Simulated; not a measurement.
# BaF6Cr, r2SCAN: a self-consistent calculation at fixed positions

Program: an electronic-structure code (development build), plane waves with its own PAW datasets. The cell is strained, with displaced atoms. It was generated, and needn't be a real material.

## Input

Lengths are in Å, energies in eV and positions fractional. Keys for the starting density, mixing and convergence are left out.

```yaml
crystal:
  lattice:
    - [3.566631, 2.071499, 2.51464]
    - [-3.639687, 2.259821, 2.4597]
    - [0.126564, -4.315452, 2.47306]
  atoms:
    - { symbol: Ba, position: [0.535469, 0.507975, 0.530203] }
    - { symbol: F, position: [0.244025, 0.875916, 0.265595] }
    - { symbol: F, position: [0.246003, 0.260246, 0.898063] }
    - { symbol: F, position: [0.905672, 0.255956, 0.251039] }
    - { symbol: F, position: [0.731771, 0.044422, 0.760089] }
    - { symbol: F, position: [0.078824, 0.723578, 0.739102] }
    - { symbol: F, position: [0.734574, 0.717671, 0.08589] }
    - { symbol: Cr, position: [0.986683, 0.999051, 0.990519] }
kpoints:
  mp_grid: { grid: [4, 4, 4], shift: [0.5, 0.5, 0.0] }
magnetization:
  spin_polarized: true
scf:
  occupations: { method: fermi_dirac }
hamiltonian:
  pseudopotentials: { kind: paw }
  xc: r2scan
basis:
  ecutwfc: 500
```

## Result

- Free energy: -14214.6816 eV per cell, -1776.8352 eV per atom (its zero depends on the PAW datasets)
- Energy extrapolated to zero smearing: -14214.6736 eV per cell
- Valence electrons: 66
- k-points at the start of the run: 32
- Spin: collinear
- Total spin moment of the cell: about 2.0 μB

Electrons near each atom are the smooth valence density's integral over a sphere (radii in Å: Ba 1.40, F 0.96, Cr 1.40). The spheres may overlap, only waves up to 11 Å⁻¹ are summed, and the values aren't ionic charges. The spin moments are the program's own, from other spheres that don't overlap.

| Atom | Electrons | Spin moment, μB |
|---|---|---|
| Ba 1 | 7.28 | 0.00 |
| F 2 | 6.70 | -0.01 |
| F 3 | 6.74 | 0.04 |
| F 4 | 6.77 | 0.00 |
| F 5 | 6.83 | 0.01 |
| F 6 | 6.77 | 0.00 |
| F 7 | 6.74 | 0.02 |
| Cr 8 | 15.55 | 1.49 |

Long-wave Fourier components of the smooth valence density, as its integral over the cell times exp(-iG·r), in electrons:

| h k l | d, Å | Re | Im |
|---|---|---|---|
| 0 0 1 | 4.874 | 15.4 | 2.30 |
| 0 1 0 | 4.842 | 12.9 | 3.04 |
| 1 0 0 | 4.782 | 15.3 | 2.66 |
| 0 1 -1 | 3.789 | 13.0 | -1.59 |
| 1 0 -1 | 3.621 | 12.8 | 1.76 |
| 1 -1 0 | 3.599 | 12.9 | 1.04 |
| 1 0 1 | 3.238 | 13.1 | 0.99 |
| 1 1 0 | 3.235 | 11.9 | 0.55 |
| 0 1 1 | 3.165 | 12.3 | 0.16 |
| 1 1 -1 | 2.974 | 16.0 | 4.51 |
| 1 -1 1 | 2.965 | 14.4 | 5.34 |
| 1 -1 -1 | 2.831 | 15.8 | -0.92 |
| 1 1 1 | 2.482 | -20.2 | -2.80 |
| 0 0 2 | 2.437 | -5.59 | 1.47 |

This state isn't known to be the ground state.
